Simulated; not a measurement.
# Cr4Sn8, r2SCAN: a self-consistent calculation at fixed positions

Program: an electronic-structure code (development build), plane waves with its own PAW datasets. The cell is a slab in vacuum. It was generated, and needn't be a real material.

## Input

Lengths are in Å, energies in eV and positions fractional. Keys for the starting density, mixing and convergence are left out.

```yaml
crystal:
  lattice:
    - [9.763837, 0.0, 0.0]
    - [-0.726101, 5.439709, 0.0]
    - [0.0, 0.0, 20.55674234]
  atoms:
    - { symbol: Cr, position: [0.247942, 0.979037, 0.41895562] }
    - { symbol: Cr, position: [0.657593, 0.374899, 0.58651036] }
    - { symbol: Cr, position: [0.250572, 0.527344, 0.41348964] }
    - { symbol: Cr, position: [0.715021, 0.618103, 0.47440047] }
    - { symbol: Sn, position: [0.807528, 0.143262, 0.48670415] }
    - { symbol: Sn, position: [0.106423, 0.247625, 0.51985214] }
    - { symbol: Sn, position: [0.585463, 0.829323, 0.575284] }
    - { symbol: Sn, position: [0.274578, 0.780362, 0.54043452] }
    - { symbol: Sn, position: [0.925265, 0.672502, 0.57712115] }
    - { symbol: Sn, position: [0.999379, 0.700721, 0.42810671] }
    - { symbol: Sn, position: [0.463639, 0.331296, 0.48506616] }
    - { symbol: Sn, position: [0.521226, 0.852017, 0.41546822] }
kpoints:
  mp_grid: { grid: [2, 4, 1], shift: [0.0, 0.5, 0.0] }
magnetization:
  spin_polarized: false
scf:
  occupations: { method: fermi_dirac }
  lower_state_search: "off"
hamiltonian:
  pseudopotentials: { kind: paw }
  xc: r2scan
efield:
  axis: 3
  dipole_correction: true
  amplitude: -0.048
basis:
  ecutwfc: 500
```

## Result

- Free energy: -61826.3025 eV per cell, -5152.1919 eV per atom (its zero depends on the PAW datasets)
- Energy extrapolated to zero smearing: -61826.0183 eV per cell
- Valence electrons: 168
- k-points at the start of the run: 4
- Spin: not polarised

Electrons near each atom are the smooth valence density's integral over a sphere (radii in Å: Cr 1.40, Sn 1.40). The spheres may overlap, only waves up to 11 Å⁻¹ are summed, and the values aren't ionic charges.

| Atom | Electrons |
|---|---|
| Cr 1 | 13.14 |
| Cr 2 | 13.02 |
| Cr 3 | 13.07 |
| Cr 4 | 13.20 |
| Sn 5 | 12.18 |
| Sn 6 | 12.16 |
| Sn 7 | 12.24 |
| Sn 8 | 12.16 |
| Sn 9 | 12.10 |
| Sn 10 | 12.20 |
| Sn 11 | 12.24 |
| Sn 12 | 12.20 |

Long-wave Fourier components of the smooth valence density, as its integral over the cell times exp(-iG·r), in electrons:

| h k l | d, Å | Re | Im |
|---|---|---|---|
| 0 0 1 | 20.557 | -153 | -6.52 |
| 0 0 2 | 10.278 | 113 | 10.9 |
| 1 0 0 | 9.678 | -9.40 | 0.14 |
| 1 0 1 | 8.756 | -8.88 | -1.36 |
| 1 0 -1 | 8.756 | 24.7 | -0.17 |
| 1 0 2 | 7.046 | 22.8 | 3.40 |
| 1 0 -2 | 7.046 | -30.8 | 1.48 |
| 0 0 3 | 6.852 | -60.4 | -12.1 |
| 1 0 3 | 5.592 | -26.9 | -5.48 |
| 1 0 -3 | 5.592 | 25.5 | -3.84 |
| 0 1 0 | 5.440 | -10.1 | 24.8 |
| 0 1 1 | 5.259 | 13.7 | -24.3 |
| 0 1 -1 | 5.259 | 4.60 | -16.1 |
| 0 0 4 | 5.139 | 11.7 | 10.1 |

This state isn't known to be the ground state.
